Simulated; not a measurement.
# NaCsRb2Be2F8, a composed functional: a self-consistent calculation at fixed positions

Program: an electronic-structure code (development build), plane waves with its own PAW datasets. The cell is a crystal's, with a point defect. It was generated, and needn't be a real material.

## Input

Lengths are in Å, energies in eV and positions fractional. Keys for the starting density, mixing and convergence are left out.

```yaml
crystal:
  lattice:
    - [5.852001, 0.024043, -0.036575]
    - [-2.905179, 4.997619, -0.01702]
    - [-0.047607, -0.053067, 7.466763]
  atoms:
    - { symbol: Na, position: [0.002068, 0.014128, 0.006422] }
    - { symbol: Cs, position: [0.026325, 0.033845, 0.486227] }
    - { symbol: Rb, position: [0.335549, 0.655224, 0.144778] }
    - { symbol: Rb, position: [0.669808, 0.331911, 0.847701] }
    - { symbol: Be, position: [0.313399, 0.656717, 0.751181] }
    - { symbol: Be, position: [0.647201, 0.31645, 0.244537] }
    - { symbol: F, position: [0.344479, 0.665891, 0.518321] }
    - { symbol: F, position: [0.67757, 0.321177, 0.441428] }
    - { symbol: F, position: [0.188199, 0.814451, 0.819958] }
    - { symbol: F, position: [0.183704, 0.380057, 0.831297] }
    - { symbol: F, position: [0.637622, 0.780613, 0.834359] }
    - { symbol: F, position: [0.796049, 0.159917, 0.193409] }
    - { symbol: F, position: [0.387926, 0.207792, 0.15522] }
    - { symbol: F, position: [0.794898, 0.637766, 0.153116] }
kpoints:
  mp_grid: { grid: [4, 4, 3], shift: [0.5, 0.0, 0.0] }
magnetization:
  spin_polarized: false
scf:
  occupations: { method: cold, width: 0.0187 }
  lower_state_search: "off"
hamiltonian:
  pseudopotentials: { kind: paw }
  xc: { exchange: { rpw86: 0.65, b88: 0.35 }, correlation: lyp }
basis:
  ecutwfc: 420
```

## Result

- Free energy: -20518.1855 eV per cell, -1465.5847 eV per atom (its zero depends on the PAW datasets)
- Energy extrapolated to zero smearing: -20518.1855 eV per cell
- Valence electrons: 96
- k-points at the start of the run: 24
- Spin: not polarised

Electrons near each atom are the smooth valence density's integral over a sphere (radii in Å: Na 1.40, Cs 1.40, Rb 1.40, Be 1.31, F 0.96). The spheres may overlap, only waves up to 11 Å⁻¹ are summed, and the values aren't ionic charges.

| Atom | Electrons |
|---|---|
| Na 1 | 8.50 |
| Cs 2 | 6.68 |
| Rb 3 | 7.50 |
| Rb 4 | 7.48 |
| Be 5 | 4.70 |
| Be 6 | 5.82 |
| F 7 | 6.68 |
| F 8 | 6.77 |
| F 9 | 6.77 |
| F 10 | 6.79 |
| F 11 | 6.72 |
| F 12 | 6.77 |
| F 13 | 6.81 |
| F 14 | 6.73 |

Long-wave Fourier components of the smooth valence density, as its integral over the cell times exp(-iG·r), in electrons:

| h k l | d, Å | Re | Im |
|---|---|---|---|
| 0 0 1 | 7.466 | 16.8 | -2.09 |
| 1 0 0 | 5.071 | -1.02 | 0.73 |
| 1 -1 0 | 5.035 | 3.13 | 2.14 |
| 0 1 0 | 5.009 | -0.57 | -1.33 |
| 1 0 -1 | 4.230 | -5.01 | -0.83 |
| 0 1 -1 | 4.187 | 13.1 | 3.14 |
| 1 -1 -1 | 4.182 | 14.4 | -1.20 |
| 1 -1 1 | 4.167 | 3.18 | -1.56 |
| 1 0 1 | 4.160 | 13.7 | 2.73 |
| 0 1 1 | 4.133 | -5.31 | -0.58 |
| 0 0 2 | 3.733 | -1.49 | 2.54 |
| 1 0 -2 | 3.032 | 7.07 | -3.44 |
| 0 1 -2 | 3.014 | 3.52 | 1.76 |
| 1 -1 -2 | 3.004 | 7.37 | 3.79 |

This state isn't known to be the ground state.
